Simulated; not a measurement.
# Bi2In4Ga4, r2SCAN with spin-orbit coupling: a self-consistent calculation at fixed positions

Program: an electronic-structure code (development build), plane waves with its own PAW datasets. The cell is a known structure type with other elements put in, then strained and with its atoms displaced. It was generated, and needn't be a real material.

## Input

Lengths are in Å, energies in eV and positions fractional. Keys for the starting density, mixing and convergence are left out.

```yaml
crystal:
  lattice:
    - [4.189497, 0.064357, -0.018899]
    - [-2.039014, 3.658113, 0.063468]
    - [-0.081446, 0.268798, 17.752231]
  atoms:
    - { symbol: Bi, position: [0.97882, 0.958178, 0.000435] }
    - { symbol: Bi, position: [0.001547, 0.989123, 0.498304] }
    - { symbol: In, position: [0.645909, 0.341935, 0.173818] }
    - { symbol: In, position: [0.312779, 0.659739, 0.669984] }
    - { symbol: In, position: [0.630847, 0.286073, 0.328503] }
    - { symbol: In, position: [0.307844, 0.654788, 0.832832] }
    - { symbol: Ga, position: [0.336361, 0.678278, 0.106624] }
    - { symbol: Ga, position: [0.656061, 0.334695, 0.610714] }
    - { symbol: Ga, position: [0.341848, 0.673986, 0.388743] }
    - { symbol: Ga, position: [0.65826, 0.328555, 0.895315] }
kpoints:
  mp_grid: { grid: [5, 5, 1], shift: [0.5, 0.5, 0.0] }
magnetization:
  noncollinear: true
  spin_orbit: true
scf:
  occupations: { method: fermi_dirac, width: 0.0187 }
hamiltonian:
  pseudopotentials: { kind: paw_fr }
  xc: r2scan
basis:
  ecutwfc: 500
```

## Result

- Free energy: -62312.7057 eV per cell, -6231.2706 eV per atom (its zero depends on the PAW datasets)
- Energy extrapolated to zero smearing: -62312.7038 eV per cell
- Valence electrons: 134
- k-points at the start of the run: 13
- Spin: spinor wavefunctions, with every site's spin moment under 0.01 μB

Electrons near each atom are the smooth valence density's integral over a sphere (radii in Å: Bi 1.40, In 1.40, Ga 1.40). The spheres may overlap, only waves up to 11 Å⁻¹ are summed, and the values aren't ionic charges.

| Atom | Electrons |
|---|---|
| Bi 1 | 12.85 |
| Bi 2 | 12.82 |
| In 3 | 11.51 |
| In 4 | 11.54 |
| In 5 | 11.55 |
| In 6 | 11.50 |
| Ga 7 | 11.97 |
| Ga 8 | 11.98 |
| Ga 9 | 12.01 |
| Ga 10 | 12.00 |

Long-wave Fourier components of the smooth valence density, as its integral over the cell times exp(-iG·r), in electrons:

| h k l | d, Å | Re | Im |
|---|---|---|---|
| 0 0 1 | 17.746 | 0.57 | -0.67 |
| 0 0 2 | 8.873 | 11.6 | 0.58 |
| 0 0 3 | 5.915 | 2.14 | 1.42 |
| 0 0 4 | 4.436 | -33.7 | 1.19 |
| 1 0 0 | 3.691 | -20.6 | -1.99 |
| 0 1 0 | 3.688 | -16.5 | 2.34 |
| 0 1 1 | 3.632 | -6.09 | -0.63 |
| 1 0 1 | 3.618 | 5.30 | 5.33 |
| 1 0 -1 | 3.609 | -4.36 | -2.72 |
| 1 -1 0 | 3.595 | -18.5 | -3.79 |
| 0 1 -1 | 3.589 | 2.97 | 5.40 |
| 0 0 5 | 3.549 | -1.00 | -1.20 |
| 1 -1 -1 | 3.539 | 4.04 | 0.22 |
| 1 -1 1 | 3.507 | -4.17 | -1.91 |

This state isn't known to be the ground state.
